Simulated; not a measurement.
# K3Zn2As4, a composed functional: a self-consistent calculation at fixed positions

Program: an electronic-structure code (development build), plane waves with its own PAW datasets. The cell is a known structure type with other elements put in, at an estimated volume, with no exact symmetry. It was generated, and needn't be a real material.

## Input

Lengths are in Å, energies in eV and positions fractional. Keys for the starting density, mixing and convergence are left out.

```yaml
crystal:
  lattice:
    - [0.01973529, 4.53909721, -0.01140984]
    - [8.52163517, -2.23243172, 0.01823399]
    - [2.85500004, 0.02931963, -6.74417046]
  atoms:
    - { symbol: K, position: [0.149545, 0.280712, 0.418443] }
    - { symbol: K, position: [0.860033, 0.717767, 0.571266] }
    - { symbol: K, position: [0.01313, 0.994118, 0.00432] }
    - { symbol: Zn, position: [0.331622, 0.656173, 0.961119] }
    - { symbol: Zn, position: [0.669719, 0.328261, 0.040436] }
    - { symbol: As, position: [0.219334, 0.420077, 0.833833] }
    - { symbol: As, position: [0.815978, 0.588069, 0.149106] }
    - { symbol: As, position: [0.501398, 0.971578, 0.676255] }
    - { symbol: As, position: [0.505536, 0.019033, 0.320324] }
kpoints:
  mp_grid: { grid: [4, 3, 3], shift: [0.5, 0.0, 0.0] }
magnetization:
  spin_polarized: false
scf:
  occupations: { method: fermi_dirac, width: 0.0113 }
  lower_state_search: "off"
hamiltonian:
  pseudopotentials: { kind: paw }
  xc: { exchange: { rpbe: 0.29, rpw86: 0.71 }, correlation: lyp }
basis:
  ecutwfc: 420
```

## Result

- Free energy: -30869.0218 eV per cell, -3429.8913 eV per atom (its zero depends on the PAW datasets)
- Energy extrapolated to zero smearing: -30869.0196 eV per cell
- Valence electrons: 111
- k-points at the start of the run: 18
- Spin: not polarised

Electrons near each atom are the smooth valence density's integral over a sphere (radii in Å: K 1.40, Zn 1.40, As 1.40). The spheres may overlap, only waves up to 11 Å⁻¹ are summed, and the values aren't ionic charges.

| Atom | Electrons |
|---|---|
| K 1 | 7.84 |
| K 2 | 7.85 |
| K 3 | 7.89 |
| Zn 4 | 11.21 |
| Zn 5 | 11.15 |
| As 6 | 13.96 |
| As 7 | 13.97 |
| As 8 | 13.93 |
| As 9 | 13.96 |

Long-wave Fourier components of the smooth valence density, as its integral over the cell times exp(-iG·r), in electrons:

| h k l | d, Å | Re | Im |
|---|---|---|---|
| 0 1 0 | 7.861 | -3.25 | 1.15 |
| 0 0 1 | 6.748 | 18.4 | -0.07 |
| 0 1 1 | 6.524 | -29.0 | -1.44 |
| 1 0 0 | 4.368 | -12.3 | -1.01 |
| 1 -1 0 | 4.354 | -13.6 | 0.22 |
| 0 1 -1 | 4.353 | -20.2 | 1.48 |
| 0 2 1 | 4.174 | -13.0 | -0.78 |
| 0 2 0 | 3.931 | 19.6 | 0.20 |
| 1 0 1 | 3.871 | 22.9 | -2.05 |
| 1 -1 -1 | 3.843 | 24.2 | -3.38 |
| 0 1 2 | 3.658 | 5.06 | 0.76 |
| 1 -1 1 | 3.498 | -18.1 | 0.12 |
| 1 0 -1 | 3.492 | -13.3 | 1.79 |
| 1 1 1 | 3.448 | 20.9 | 2.34 |

This state isn't known to be the ground state.
